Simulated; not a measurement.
# UTi2O6, a composed functional: a self-consistent calculation at fixed positions

Program: an electronic-structure code (development build), plane waves with its own PAW datasets. The cell matches entry 9004165 of the Crystallography Open Database, at 1.037 times its volume per atom.

## Input

Lengths are in Å, energies in eV and positions fractional. Keys for the starting density, mixing and convergence are left out.

```yaml
crystal:
  lattice:
    - [0.0, 3.815281, 0.0]
    - [4.965472, -1.90764, 0.0]
    - [-1.572021, 1.90764, -6.132788]
  atoms:
    - { symbol: U, position: [0.0, 0.0, 0.0] }
    - { symbol: Ti, position: [0.82356, 0.25605, 0.60893] }
    - { symbol: Ti, position: [0.17644, 0.74395, 0.39107] }
    - { symbol: O, position: [0.97718, 0.64608, 0.69172] }
    - { symbol: O, position: [0.02282, 0.35392, 0.30828] }
    - { symbol: O, position: [0.65272, 0.20014, 0.8947] }
    - { symbol: O, position: [0.34728, 0.79986, 0.1053] }
    - { symbol: O, position: [0.28053, 0.15575, 0.59469] }
    - { symbol: O, position: [0.71947, 0.84425, 0.40531] }
kpoints:
  mp_grid: { grid: [5, 4, 3], shift: [0.0, 0.5, 0.5] }
magnetization:
  spin_polarized: false
scf:
  occupations: { method: cold, width: 0.0809 }
  lower_state_search: "off"
hamiltonian:
  pseudopotentials: { kind: paw }
  xc:
    exchange: { pbe: { weight: 1.0, kappa: 0.496, mu: 0.1012 } }
    correlation: pbe
basis:
  ecutwfc: 420
```

## Result

- Free energy: -22110.8479 eV per cell, -2456.7609 eV per atom (its zero depends on the PAW datasets)
- Energy extrapolated to zero smearing: -22110.8324 eV per cell
- Valence electrons: 74
- k-points at the start of the run: 30
- Spin: not polarised

Electrons near each atom are the smooth valence density's integral over a sphere (radii in Å: U 1.40, Ti 1.40, O 0.95). The spheres may overlap, only waves up to 11 Å⁻¹ are summed, and the values aren't ionic charges.

| Atom | Electrons |
|---|---|
| U 1 | 10.87 |
| Ti 2 | 11.91 |
| Ti 3 | 11.91 |
| O 4 | 5.70 |
| O 5 | 5.70 |
| O 6 | 5.68 |
| O 7 | 5.68 |
| O 8 | 5.69 |
| O 9 | 5.69 |

Long-wave Fourier components of the smooth valence density, as the integral over the cell of the density times exp(-iG·r), in electrons:

| h k l | d, Å | Re | Im |
|---|---|---|---|
| 0 0 1 | 6.133 | -9.62 | 0.00 |
| 0 1 0 | 4.810 | 11.3 | 0.00 |
| 0 1 -1 | 4.345 | -5.54 | 0.00 |
| 1 -1 1 | 3.493 | 16.0 | 0.00 |
| 1 0 0 | 3.493 | 16.0 | 0.00 |
| 0 1 1 | 3.397 | 19.8 | 0.00 |
| 1 0 1 | 3.327 | -14.7 | 0.00 |
| 1 -1 0 | 3.327 | -14.7 | 0.00 |
| 0 0 2 | 3.066 | 7.36 | 0.00 |
| 0 1 -2 | 2.937 | 19.4 | 0.00 |
| 1 -1 2 | 2.809 | 3.06 | 0.00 |
| 1 0 -1 | 2.809 | 3.06 | 0.00 |
| 1 0 2 | 2.565 | -4.15 | 0.00 |
| 1 -1 -1 | 2.565 | -4.15 | 0.00 |

This state isn't known to be the ground state.
